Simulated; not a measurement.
# Sr2SbMnO6, PBE +U: a self-consistent calculation at fixed positions

Program: an electronic-structure code (development build), plane waves with its own PAW datasets. The cell is strained, with displaced atoms. It was generated, and needn't be a real material.

## Input

Lengths are in Å, energies in eV and positions fractional. Keys for the starting density, mixing and convergence are left out.

```yaml
crystal:
  lattice:
    - [-0.083268, 5.417057, 0.010641]
    - [5.598458, -0.083268, -0.032202]
    - [2.781018, 2.659154, -4.08715]
  atoms:
    - { symbol: Sr, position: [0.228497, 0.716131, 0.5094] }
    - { symbol: Sr, position: [0.757678, 0.260972, 0.471171] }
    - { symbol: Sb, position: [0.97544, 0.992831, 0.031873] }
    - { symbol: Mn, position: [0.522291, 0.572263, 0.915027] }
    - { symbol: O, position: [0.781394, 0.7592, 0.447276] }
    - { symbol: O, position: [0.224857, 0.252026, 0.523735] }
    - { symbol: O, position: [0.294785, 0.325418, 0.905991] }
    - { symbol: O, position: [0.294404, 0.809521, 0.901998] }
    - { symbol: O, position: [0.777676, 0.782069, 0.952761] }
    - { symbol: O, position: [0.812202, 0.24682, 0.96247] }
kpoints:
  mp_grid: { grid: [4, 4, 5], shift: [0.0, 0.0, 0.5] }
magnetization:
  spin_polarized: true
scf:
  occupations: { method: gaussian, width: 0.0501 }
hamiltonian:
  pseudopotentials: { kind: paw }
  xc: pbe
  hubbard:
    projectors: all-electron-ortho-atomic
    sites: [{ species: Mn, l: d, u_eff: 4.78 }]
basis:
  ecutwfc: 420
```

## Result

- Free energy: -20876.0828 eV per cell, -2087.6083 eV per atom (its zero depends on the PAW datasets)
- Energy extrapolated to zero smearing: -20876.0828 eV per cell
- Valence electrons: 86
- k-points at the start of the run: 42
- Spin: collinear
- Total spin moment of the cell: about 4.0 μB

Electrons near each atom are the smooth valence density's integral over a sphere (radii in Å: Sr 1.40, Sb 1.40, Mn 1.40, O 0.95). The spheres may overlap, only waves up to 11 Å⁻¹ are summed, and the values aren't ionic charges. The spin moments are the program's own, from other spheres that don't overlap.

| Atom | Electrons | Spin moment, μB |
|---|---|---|
| Sr 1 | 8.13 | 0.00 |
| Sr 2 | 8.06 | 0.00 |
| Sb 3 | 15.29 | 0.00 |
| Mn 4 | 15.15 | 3.34 |
| O 5 | 6.00 | 0.03 |
| O 6 | 5.66 | -0.08 |
| O 7 | 5.77 | -0.03 |
| O 8 | 5.77 | -0.02 |
| O 9 | 5.81 | 0.00 |
| O 10 | 5.97 | 0.00 |

Eigenvalues of the Hubbard occupation matrices (spin up; spin down):

- Mn 4 3d: 0.57 0.97 0.99 1.00 1.00; 0.06 0.08 0.10 0.12 0.21

Long-wave Fourier components of the smooth valence density, as the integral over the cell of the density times exp(-iG·r), in electrons:

| h k l | d, Å | Re | Im |
|---|---|---|---|
| 0 1 1 | 4.638 | 1.70 | -2.44 |
| 0 1 0 | 4.589 | -0.78 | 5.71 |
| 1 0 0 | 4.518 | 2.08 | 3.26 |
| 1 0 1 | 4.503 | 4.54 | -4.46 |
| 0 0 1 | 4.076 | 16.8 | 11.0 |
| 1 -1 0 | 3.952 | 19.9 | 8.01 |
| 1 1 1 | 3.834 | 20.4 | -2.05 |
| 1 -1 -1 | 2.853 | 19.2 | 2.29 |
| 1 -1 1 | 2.822 | 14.1 | 8.37 |
| 1 1 2 | 2.800 | 16.6 | 3.79 |
| 0 2 1 | 2.798 | 17.2 | -1.26 |
| 1 1 0 | 2.785 | 16.2 | -1.99 |
| 2 0 1 | 2.708 | 17.4 | 7.04 |
| 0 1 2 | 2.455 | -3.21 | -8.36 |

This state isn't known to be the ground state.
